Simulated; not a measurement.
# PrSe, PBE: a self-consistent calculation at fixed positions

Program: an electronic-structure code (development build), plane waves with its own PAW datasets. The cell is a known structure type with other elements put in, then strained and with its atoms displaced. It was generated, and needn't be a real material.

## Input

Lengths are in Å, energies in eV and positions fractional. Keys for the starting density, mixing and convergence are left out.

```yaml
crystal:
  lattice:
    - [-0.014407, 3.051426, 3.089022]
    - [3.049844, 0.019625, 3.054989]
    - [3.036611, 3.00416, 0.032858]
  atoms:
    - { symbol: Pr, position: [0.022778, 0.028616, 0.920173] }
    - { symbol: Se, position: [0.485823, 0.486447, 0.50313] }
kpoints:
  mp_grid: { grid: [5, 5, 5], shift: [0.0, 0.5, 0.5] }
magnetization:
  spin_polarized: false
scf:
  occupations: { method: gaussian, width: 0.0494 }
  lower_state_search: "off"
hamiltonian:
  pseudopotentials: { kind: paw }
  xc: pbe
basis:
  ecutwfc: 420
```

## Result

- Free energy: -12406.4225 eV per cell, -6203.2112 eV per atom (its zero depends on the PAW datasets)
- Energy extrapolated to zero smearing: -12406.4075 eV per cell
- Valence electrons: 29
- k-points at the start of the run: 63
- Spin: not polarised

Electrons near each atom are the smooth valence density's integral over a sphere (radii in Å: Pr 1.40, Se 1.40). The spheres may overlap, only waves up to 11 Å⁻¹ are summed, and the values aren't ionic charges.

| Atom | Electrons |
|---|---|
| Pr 1 | 10.43 |
| Se 2 | 15.14 |

Long-wave Fourier components of the smooth valence density, as the integral over the cell of the density times exp(-iG·r), in electrons:

| h k l | d, Å | Re | Im |
|---|---|---|---|
| 1 0 0 | 3.549 | -5.17 | -2.07 |
| 1 1 1 | 3.526 | -5.12 | -0.63 |
| 0 1 0 | 3.496 | -5.23 | -2.25 |
| 0 0 1 | 3.475 | -6.00 | 3.51 |
| 1 1 0 | 3.055 | 16.3 | 0.09 |
| 0 1 1 | 3.050 | 16.4 | 2.54 |
| 1 0 1 | 3.017 | 16.2 | 2.74 |
| 2 1 1 | 2.171 | 11.2 | 2.14 |
| 1 0 -1 | 2.159 | 10.8 | -0.92 |
| 1 2 1 | 2.158 | 11.2 | 1.99 |
| 1 -1 0 | 2.155 | 11.4 | 0.14 |
| 1 1 2 | 2.135 | 10.5 | 2.98 |
| 0 1 -1 | 2.123 | 10.5 | -0.97 |
| 2 1 0 | 1.853 | -5.15 | -2.72 |

This state isn't known to be the ground state. Spin polarisation was switched off, and a magnetic state may lie much lower.
